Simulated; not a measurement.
# Ag2Se4In2, PBE0: a self-consistent calculation at fixed positions

Program: an electronic-structure code (development build), plane waves with its own PAW datasets. The cell is strained, with displaced atoms. It was generated, and needn't be a real material.

## Input

Lengths are in Å, energies in eV and positions fractional. Keys for the starting density, mixing and convergence are left out.

```yaml
crystal:
  lattice:
    - [-0.004715, 6.222962, -0.037737]
    - [6.141853, -0.004715, 0.006918]
    - [3.061931, 3.145328, -6.063148]
  atoms:
    - { symbol: Ag, position: [0.007761, 0.026598, 0.991217] }
    - { symbol: Ag, position: [0.747088, 0.262769, 0.499877] }
    - { symbol: Se, position: [0.382228, 0.412238, 0.729389] }
    - { symbol: Se, position: [0.634506, 0.137524, 0.239164] }
    - { symbol: Se, position: [0.88665, 0.881338, 0.734285] }
    - { symbol: Se, position: [0.112516, 0.622405, 0.254476] }
    - { symbol: In, position: [0.513703, 0.531446, 0.991356] }
    - { symbol: In, position: [0.245806, 0.720457, 0.516089] }
kpoints:
  mp_grid: { grid: [2, 2, 2], shift: [0, 0, 0] }
magnetization:
  spin_polarized: false
scf:
  occupations: { method: fermi_dirac, width: 0.0101 }
hamiltonian:
  pseudopotentials: { kind: paw }
  xc: pbe0
basis:
  ecutwfc: 420
```

## Result

The hybrid ran on the mesh above. Its free energy and density were then corrected to a 3×4×3 mesh, by adding the change that a PBE run showed between the two meshes.

- Free energy: -48273.9839 eV per cell, -6034.2480 eV per atom (its zero depends on the PAW datasets)
- Valence electrons: 128
- k-points at the start of the run: 8
- Spin: not polarised

Electrons near each atom are the smooth valence density's integral over a sphere (radii in Å: Ag 1.40, Se 1.40, In 1.40). The spheres may overlap, only waves up to 11 Å⁻¹ are summed, and the values aren't ionic charges.

| Atom | Electrons |
|---|---|
| Ag 1 | 18.02 |
| Ag 2 | 18.07 |
| Se 3 | 15.18 |
| Se 4 | 15.00 |
| Se 5 | 15.07 |
| Se 6 | 15.04 |
| In 7 | 11.34 |
| In 8 | 11.46 |

Long-wave Fourier components of the smooth valence density, as the integral over the cell of the density times exp(-iG·r), in electrons:

| h k l | d, Å | Re | Im |
|---|---|---|---|
| 0 0 1 | 6.047 | -2.69 | 2.41 |
| 1 0 1 | 5.561 | 8.15 | -5.38 |
| 1 0 0 | 5.506 | 7.65 | 7.23 |
| 0 1 0 | 5.481 | 0.11 | -5.59 |
| 0 1 1 | 5.471 | 6.55 | 4.03 |
| 1 -1 0 | 4.375 | -0.18 | 3.87 |
| 1 1 1 | 4.368 | -0.28 | -2.69 |
| 1 -1 1 | 3.561 | 38.5 | 50.6 |
| 1 1 2 | 3.553 | 46.2 | -51.8 |
| 1 1 0 | 3.529 | 49.3 | 42.8 |
| 1 -1 -1 | 3.528 | 44.5 | -45.5 |
| 1 0 2 | 3.402 | 3.37 | 7.50 |
| 0 1 -1 | 3.374 | 12.7 | 4.55 |
| 0 1 2 | 3.367 | 4.99 | -7.31 |

This state isn't known to be the ground state.
